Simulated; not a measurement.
# Mg2Sb2Eu, r2SCAN: a self-consistent calculation at fixed positions

Program: an electronic-structure code (development build), plane waves with its own PAW datasets. The cell is strained, with displaced atoms. It was generated, and needn't be a real material.

## Input

Lengths are in Å, energies in eV and positions fractional. Keys for the starting density, mixing and convergence are left out.

```yaml
crystal:
  lattice:
    - [4.58905, 0.070537, -0.005538]
    - [-2.233438, 3.999892, -0.093169]
    - [-0.00911, -0.18225, 8.015355]
  atoms:
    - { symbol: Mg, position: [0.386559, 0.675695, 0.678818] }
    - { symbol: Mg, position: [0.656318, 0.338078, 0.403564] }
    - { symbol: Sb, position: [0.710587, 0.331139, 0.705884] }
    - { symbol: Sb, position: [0.297566, 0.68481, 0.285214] }
    - { symbol: Eu, position: [0.953953, 0.961843, 0.978962] }
kpoints:
  mp_grid: { grid: [5, 5, 3], shift: [0.0, 0.5, 0.0] }
magnetization:
  spin_polarized: true
scf:
  occupations: { method: fermi_dirac }
hamiltonian:
  pseudopotentials: { kind: paw }
  xc: r2scan
basis:
  ecutwfc: 500
```

## Result

- Free energy: -25634.2958 eV per cell, -5126.8592 eV per atom (its zero depends on the PAW datasets)
- Energy extrapolated to zero smearing: -25634.2819 eV per cell
- Valence electrons: 67
- k-points at the start of the run: 38
- Spin: collinear
- Total spin moment of the cell: about 7.0 μB

Electrons near each atom are the smooth valence density's integral over a sphere (radii in Å: Mg 1.40, Sb 1.40, Eu 1.40). The spheres may overlap, only waves up to 11 Å⁻¹ are summed, and the values aren't ionic charges. The spin moments are the program's own, from other spheres that don't overlap.

| Atom | Electrons | Spin moment, μB |
|---|---|---|
| Mg 1 | 9.03 | 0.00 |
| Mg 2 | 9.08 | -0.01 |
| Sb 3 | 13.48 | -0.02 |
| Sb 4 | 13.24 | -0.04 |
| Eu 5 | 14.75 | 6.92 |

Long-wave Fourier components of the smooth valence density, as its integral over the cell times exp(-iG·r), in electrons:

| h k l | d, Å | Re | Im |
|---|---|---|---|
| 0 0 1 | 8.009 | -3.33 | 4.80 |
| 1 0 0 | 4.040 | -4.87 | 5.03 |
| 0 1 0 | 4.030 | -5.90 | 3.67 |
| 0 0 2 | 4.004 | -10.0 | 3.35 |
| 1 -1 0 | 3.936 | -9.55 | 0.64 |
| 0 1 -1 | 3.669 | 10.1 | 5.71 |
| 1 0 -1 | 3.643 | 29.7 | 0.38 |
| 1 0 1 | 3.572 | 6.38 | -1.32 |
| 1 -1 1 | 3.563 | 20.7 | 5.53 |
| 0 1 1 | 3.535 | 25.1 | 5.15 |
| 1 -1 -1 | 3.503 | 15.4 | 1.51 |
| 0 1 -2 | 2.909 | 13.9 | -6.77 |
| 1 0 -2 | 2.880 | 16.5 | 4.79 |
| 1 -1 2 | 2.838 | 25.6 | -4.36 |

This state isn't known to be the ground state.
